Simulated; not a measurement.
# B6V3, r2SCAN: a self-consistent calculation at fixed positions

Program: an electronic-structure code (development build), plane waves with its own PAW datasets. The cell is a known structure type with other elements put in, then strained and with its atoms displaced. It was generated, and needn't be a real material.

## Input

Lengths are in Å, energies in eV and positions fractional. Keys for the starting density, mixing and convergence are left out.

```yaml
crystal:
  lattice:
    - [1.875155, 3.365832, 0.080802]
    - [-1.861321, 3.357845, 0.002235]
    - [0.107078, 0.065339, 5.379657]
  atoms:
    - { symbol: B, position: [0.186891, 0.15628, 0.500403] }
    - { symbol: B, position: [0.846959, 0.368043, 0.825473] }
    - { symbol: B, position: [0.65933, 0.165493, 0.213563] }
    - { symbol: B, position: [0.803347, 0.855947, 0.491789] }
    - { symbol: B, position: [0.167429, 0.688186, 0.844899] }
    - { symbol: B, position: [0.314608, 0.830368, 0.152685] }
    - { symbol: V, position: [0.483642, 0.535189, 0.505661] }
    - { symbol: V, position: [0.525072, 0.012416, 0.837254] }
    - { symbol: V, position: [0.034449, 0.488838, 0.178653] }
kpoints:
  mp_grid: { grid: [6, 6, 4], shift: [0.0, 0.5, 0.0] }
magnetization:
  spin_polarized: false
scf:
  occupations: { method: fermi_dirac }
  lower_state_search: "off"
hamiltonian:
  pseudopotentials: { kind: paw }
  xc: r2scan
basis:
  ecutwfc: 500
```

## Result

- Free energy: -9685.8001 eV per cell, -1076.2000 eV per atom (its zero depends on the PAW datasets)
- Energy extrapolated to zero smearing: -9685.7244 eV per cell
- Valence electrons: 57
- k-points at the start of the run: 72
- Spin: not polarised

Electrons near each atom are the smooth valence density's integral over a sphere (radii in Å: B 1.15, V 1.40). The spheres may overlap, only waves up to 11 Å⁻¹ are summed, and the values aren't ionic charges.

| Atom | Electrons |
|---|---|
| B 1 | 3.22 |
| B 2 | 3.08 |
| B 3 | 3.29 |
| B 4 | 3.36 |
| B 5 | 3.22 |
| B 6 | 3.18 |
| V 7 | 13.77 |
| V 8 | 13.59 |
| V 9 | 13.73 |

Long-wave Fourier components of the smooth valence density, as the integral over the cell of the density times exp(-iG·r), in electrons:

| h k l | d, Å | Re | Im |
|---|---|---|---|
| 0 0 1 | 5.375 | -0.95 | -0.45 |
| 1 1 0 | 3.361 | -7.61 | 2.33 |
| 1 0 0 | 3.269 | -7.77 | -1.62 |
| 0 1 0 | 3.260 | -7.07 | 0.94 |
| 1 1 1 | 2.881 | -13.0 | 2.66 |
| 1 0 1 | 2.854 | 4.19 | -12.0 |
| 1 1 -1 | 2.819 | -13.2 | 1.62 |
| 0 1 -1 | 2.817 | 7.19 | -13.1 |
| 0 1 1 | 2.758 | 6.51 | 9.73 |
| 1 0 -1 | 2.736 | 8.92 | 11.8 |
| 0 0 2 | 2.688 | -0.90 | 0.85 |
| 1 0 2 | 2.126 | -8.74 | -9.17 |
| 1 1 2 | 2.124 | 10.3 | -3.18 |
| 0 1 -2 | 2.098 | -4.39 | -7.34 |

This state isn't known to be the ground state.
